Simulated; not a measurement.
# Ba3Pd3Sb2, r2SCAN: a self-consistent calculation at fixed positions

Program: an electronic-structure code (development build), plane waves with its own PAW datasets. The cell is a known structure type with other elements put in, at an estimated volume. It was generated, and needn't be a real material.

## Input

Lengths are in Å, energies in eV and positions fractional. Keys for the starting density, mixing and convergence are left out.

```yaml
crystal:
  lattice:
    - [6.062638, 0.0, 0.0]
    - [-3.031319, 5.250403, 0.0]
    - [-3.031319, 1.750134, 7.016668]
  atoms:
    - { symbol: Ba, position: [0.5, 0.5, 0.5] }
    - { symbol: Pd, position: [0.5, 0.0, 0.0] }
    - { symbol: Pd, position: [0.0, 0.5, 0.0] }
    - { symbol: Pd, position: [0.5, 0.5, 0.0] }
    - { symbol: Sb, position: [0.2423, 0.7577, 0.7269] }
    - { symbol: Sb, position: [0.7577, 0.2423, 0.2731] }
    - { symbol: Ba, position: [0.0807, 0.9193, 0.2421] }
    - { symbol: Ba, position: [0.9193, 0.0807, 0.7579] }
kpoints:
  mp_grid: { grid: [4, 4, 3], shift: [0.5, 0.5, 0.5] }
magnetization:
  spin_polarized: false
scf:
  occupations: { method: fermi_dirac, width: 0.0546 }
  lower_state_search: "off"
hamiltonian:
  pseudopotentials: { kind: paw }
  xc: r2scan
basis:
  ecutwfc: 500
```

## Result

- Free energy: -51856.2066 eV per cell, -6482.0258 eV per atom (its zero depends on the PAW datasets)
- Energy extrapolated to zero smearing: -51856.2023 eV per cell
- Valence electrons: 114
- k-points at the start of the run: 16
- Spin: not polarised

Electrons near each atom are the smooth valence density's integral over a sphere (radii in Å: Ba 1.40, Pd 1.40, Sb 1.40). The spheres may overlap, only waves up to 11 Å⁻¹ are summed, and the values aren't ionic charges.

| Atom | Electrons |
|---|---|
| Ba 1 | 7.33 |
| Pd 2 | 17.35 |
| Pd 3 | 17.35 |
| Pd 4 | 17.35 |
| Sb 5 | 13.35 |
| Sb 6 | 13.35 |
| Ba 7 | 7.40 |
| Ba 8 | 7.40 |

Long-wave Fourier components of the smooth valence density, as its integral over the cell times exp(-iG·r), in electrons:

| h k l | d, Å | Re | Im |
|---|---|---|---|
| 0 0 1 | 7.017 | 38.8 | 0.00 |
| 0 1 0 | 5.094 | -9.29 | 0.00 |
| 1 0 0 | 5.094 | -9.29 | 0.00 |
| 1 -1 -1 | 5.094 | -9.28 | 0.00 |
| 0 1 1 | 4.698 | -26.2 | 0.00 |
| 1 0 -1 | 4.698 | -26.2 | 0.00 |
| 1 -1 0 | 4.698 | -26.2 | 0.00 |
| 0 1 -1 | 3.717 | 7.45 | 0.00 |
| 1 0 1 | 3.717 | 7.45 | 0.00 |
| 1 -1 -2 | 3.717 | 7.45 | 0.00 |
| 0 0 2 | 3.508 | 15.5 | 0.00 |
| 0 1 2 | 3.284 | -18.1 | 0.00 |
| 1 0 -2 | 3.284 | -18.1 | 0.00 |
| 1 -1 1 | 3.284 | -18.1 | 0.00 |

This state isn't known to be the ground state.
